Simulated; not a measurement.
# Se4Nd4, r2SCAN: a self-consistent calculation at fixed positions

Program: an electronic-structure code (development build), plane waves with its own PAW datasets. The cell is a known structure type with other elements put in, then strained and with its atoms displaced. It was generated, and needn't be a real material.

## Input

Lengths are in Å, energies in eV and positions fractional. Keys for the starting density, mixing and convergence are left out.

```yaml
crystal:
  lattice:
    - [4.209221, 0.030874, 0.053108]
    - [-2.077873, 3.643995, 0.014756]
    - [0.176322, 0.158368, 13.80469]
  atoms:
    - { symbol: Se, position: [0.346981, 0.709854, 0.240177] }
    - { symbol: Se, position: [0.652097, 0.320262, 0.740672] }
    - { symbol: Se, position: [0.009213, 0.991993, 0.995253] }
    - { symbol: Se, position: [0.994381, 0.016131, 0.502977] }
    - { symbol: Nd, position: [0.303855, 0.640661, 0.613444] }
    - { symbol: Nd, position: [0.657646, 0.328259, 0.122439] }
    - { symbol: Nd, position: [0.345064, 0.6328, 0.878069] }
    - { symbol: Nd, position: [0.731378, 0.376125, 0.388473] }
kpoints:
  mp_grid: { grid: [5, 5, 2], shift: [0.5, 0.0, 0.0] }
magnetization:
  spin_polarized: false
scf:
  occupations: { method: fermi_dirac }
  lower_state_search: standard
hamiltonian:
  pseudopotentials: { kind: paw }
  xc: r2scan
basis:
  ecutwfc: 500
```

## Result

- Free energy: -51298.8262 eV per cell, -6412.3533 eV per atom (its zero depends on the PAW datasets)
- Energy extrapolated to zero smearing: -51298.1327 eV per cell
- Valence electrons: 120
- k-points at the start of the run: 26
- Spin: not polarised

Electrons near each atom are the smooth valence density's integral over a sphere (radii in Å: Se 1.40, Nd 1.40). The spheres may overlap, only waves up to 11 Å⁻¹ are summed, and the values aren't ionic charges.

| Atom | Electrons |
|---|---|
| Se 1 | 15.21 |
| Se 2 | 15.19 |
| Se 3 | 15.26 |
| Se 4 | 15.35 |
| Nd 5 | 11.59 |
| Nd 6 | 11.57 |
| Nd 7 | 11.55 |
| Nd 8 | 11.57 |

Long-wave Fourier components of the smooth valence density, as the integral over the cell of the density times exp(-iG·r), in electrons:

| h k l | d, Å | Re | Im |
|---|---|---|---|
| 0 0 1 | 13.799 | -1.06 | 0.86 |
| 0 0 2 | 6.899 | 4.70 | -3.29 |
| 0 0 3 | 4.600 | -3.03 | 1.82 |
| 1 0 0 | 3.670 | -2.36 | 0.15 |
| 0 1 0 | 3.658 | -4.20 | -0.40 |
| 1 -1 0 | 3.626 | -4.70 | 0.27 |
| 1 0 1 | 3.577 | -4.28 | -3.31 |
| 0 1 1 | 3.556 | 7.91 | -0.31 |
| 1 0 -1 | 3.518 | -2.94 | -1.97 |
| 0 1 -1 | 3.517 | -4.39 | 4.31 |
| 1 -1 1 | 3.516 | 3.80 | 2.72 |
| 1 -1 -1 | 3.498 | 1.48 | -5.86 |
| 0 0 4 | 3.450 | 17.1 | 6.72 |
| 1 0 2 | 3.286 | 33.7 | 3.27 |

This state isn't known to be the ground state. Spin polarisation was switched off, and a magnetic state may lie much lower.
